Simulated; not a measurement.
# PbCs2Cl6, r2SCAN: a self-consistent calculation at fixed positions

Program: an electronic-structure code (development build), plane waves with its own PAW datasets. The cell is a known structure type with other elements put in, at an estimated volume. It was generated, and needn't be a real material.

## Input

Lengths are in Å, energies in eV and positions fractional. Keys for the starting density, mixing and convergence are left out.

```yaml
crystal:
  lattice:
    - [0.0, 5.210976, 5.210976]
    - [5.210976, 0.0, 5.210976]
    - [5.210976, 5.210976, 0.0]
  atoms:
    - { symbol: Pb, position: [0.0, 0.0, 0.0] }
    - { symbol: Cs, position: [0.25, 0.25, 0.25] }
    - { symbol: Cs, position: [0.75, 0.75, 0.75] }
    - { symbol: Cl, position: [0.755, 0.245, 0.245] }
    - { symbol: Cl, position: [0.245, 0.755, 0.245] }
    - { symbol: Cl, position: [0.245, 0.755, 0.755] }
    - { symbol: Cl, position: [0.755, 0.245, 0.755] }
    - { symbol: Cl, position: [0.245, 0.245, 0.755] }
    - { symbol: Cl, position: [0.755, 0.755, 0.245] }
kpoints:
  mp_grid: { grid: [3, 3, 3], shift: [0.0, 0.0, 0.0] }
magnetization:
  spin_polarized: false
scf:
  occupations: { method: fermi_dirac }
  lower_state_search: "off"
hamiltonian:
  pseudopotentials: { kind: paw }
  xc: r2scan
basis:
  ecutwfc: 500
```

## Result

- Free energy: -29808.3045 eV per cell, -3312.0338 eV per atom (its zero depends on the PAW datasets)
- Energy extrapolated to zero smearing: -29808.3043 eV per cell
- Valence electrons: 74
- k-points at the start of the run: 4
- Spin: not polarised

Electrons near each atom are the smooth valence density's integral over a sphere (radii in Å: Pb 1.40, Cs 1.40, Cl 1.28). The spheres may overlap, only waves up to 11 Å⁻¹ are summed, and the values aren't ionic charges.

| Atom | Electrons |
|---|---|
| Pb 1 | 11.92 |
| Cs 2 | 6.68 |
| Cs 3 | 6.68 |
| Cl 4 | 6.19 |
| Cl 5 | 6.19 |
| Cl 6 | 6.19 |
| Cl 7 | 6.19 |
| Cl 8 | 6.19 |
| Cl 9 | 6.19 |

Long-wave Fourier components of the smooth valence density, as its integral over the cell times exp(-iG·r), in electrons:

| h k l | d, Å | Re | Im |
|---|---|---|---|
| 0 0 1 | 6.017 | 12.6 | 0.00 |
| 0 1 0 | 6.017 | 12.6 | 0.00 |
| 1 0 0 | 6.017 | 12.6 | 0.00 |
| 1 1 1 | 6.017 | 12.6 | 0.00 |
| 0 1 1 | 5.211 | 10.1 | 0.00 |
| 1 0 1 | 5.211 | 10.1 | 0.00 |
| 1 1 0 | 5.211 | 10.1 | 0.00 |
| 0 1 -1 | 3.685 | 8.22 | 0.00 |
| 1 0 -1 | 3.685 | 8.22 | 0.00 |
| 1 1 2 | 3.685 | 8.22 | 0.00 |
| 1 2 1 | 3.685 | 8.22 | 0.00 |
| 1 -1 0 | 3.685 | 8.22 | 0.00 |
| 2 1 1 | 3.685 | 8.22 | 0.00 |
| 0 1 2 | 3.142 | 7.48 | 0.00 |

This state isn't known to be the ground state.
